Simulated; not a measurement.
# Ge4Ca2Be4, r2SCAN: a self-consistent calculation at fixed positions

Program: an electronic-structure code (development build), plane waves with its own PAW datasets. The cell matches entry 7222659 of the Crystallography Open Database, at 0.977 times its volume per atom.

## Input

Lengths are in Å, energies in eV and positions fractional. Keys for the starting density, mixing and convergence are left out.

```yaml
crystal:
  lattice:
    - [3.988668, 0.0, 0.0]
    - [0.0, 3.988668, 0.0]
    - [0.0, 0.0, 9.842683]
  atoms:
    - { symbol: Ge, position: [0.25, 0.25, 0.368] }
    - { symbol: Ge, position: [0.75, 0.75, 0.632] }
    - { symbol: Ca, position: [0.25, 0.25, 0.749] }
    - { symbol: Ca, position: [0.75, 0.75, 0.251] }
    - { symbol: Be, position: [0.25, 0.25, 0.108] }
    - { symbol: Be, position: [0.75, 0.75, 0.892] }
    - { symbol: Ge, position: [0.75, 0.25, 0.0] }
    - { symbol: Ge, position: [0.25, 0.75, 0.0] }
    - { symbol: Be, position: [0.75, 0.25, 0.5] }
    - { symbol: Be, position: [0.25, 0.75, 0.5] }
kpoints:
  mp_grid: { grid: [5, 5, 2], shift: [0.0, 0.0, 0.0] }
magnetization:
  spin_polarized: false
scf:
  occupations: { method: fermi_dirac, width: 0.0116 }
  lower_state_search: "off"
hamiltonian:
  pseudopotentials: { kind: paw }
  xc: r2scan
basis:
  ecutwfc: 500
```

## Result

- Free energy: -21230.7308 eV per cell, -2123.0731 eV per atom (its zero depends on the PAW datasets)
- Energy extrapolated to zero smearing: -21230.7290 eV per cell
- Valence electrons: 84
- k-points at the start of the run: 12
- Spin: not polarised

Electrons near each atom are the smooth valence density's integral over a sphere (radii in Å: Ge 1.40, Ca 1.40, Be 1.31). The spheres may overlap, only waves up to 11 Å⁻¹ are summed, and the values aren't ionic charges.

| Atom | Electrons |
|---|---|
| Ge 1 | 13.17 |
| Ge 2 | 13.17 |
| Ca 3 | 8.49 |
| Ca 4 | 8.49 |
| Be 5 | 2.19 |
| Be 6 | 2.19 |
| Ge 7 | 13.26 |
| Ge 8 | 13.26 |
| Be 9 | 1.87 |
| Be 10 | 1.87 |

Long-wave Fourier components of the smooth valence density, as its integral over the cell times exp(-iG·r), in electrons:

| h k l | d, Å | Re | Im |
|---|---|---|---|
| 0 0 1 | 9.843 | 7.77 | 0.00 |
| 0 0 2 | 4.921 | 9.47 | 0.00 |
| 0 1 1 | 3.697 | -4.13 | 0.00 |
| 0 1 -1 | 3.697 | 4.13 | 0.00 |
| 1 0 1 | 3.697 | -4.13 | 0.00 |
| 1 0 -1 | 3.697 | 4.13 | 0.00 |
| 0 0 3 | 3.281 | 34.8 | 0.00 |
| 0 1 2 | 3.099 | 18.3 | 0.00 |
| 0 1 -2 | 3.099 | -18.3 | 0.00 |
| 1 0 2 | 3.099 | 18.3 | 0.00 |
| 1 0 -2 | 3.099 | -18.3 | 0.00 |
| 1 1 0 | 2.820 | -10.5 | 0.00 |
| 1 -1 0 | 2.820 | 10.5 | 0.00 |
| 1 1 1 | 2.711 | 29.2 | 0.00 |

This state isn't known to be the ground state.
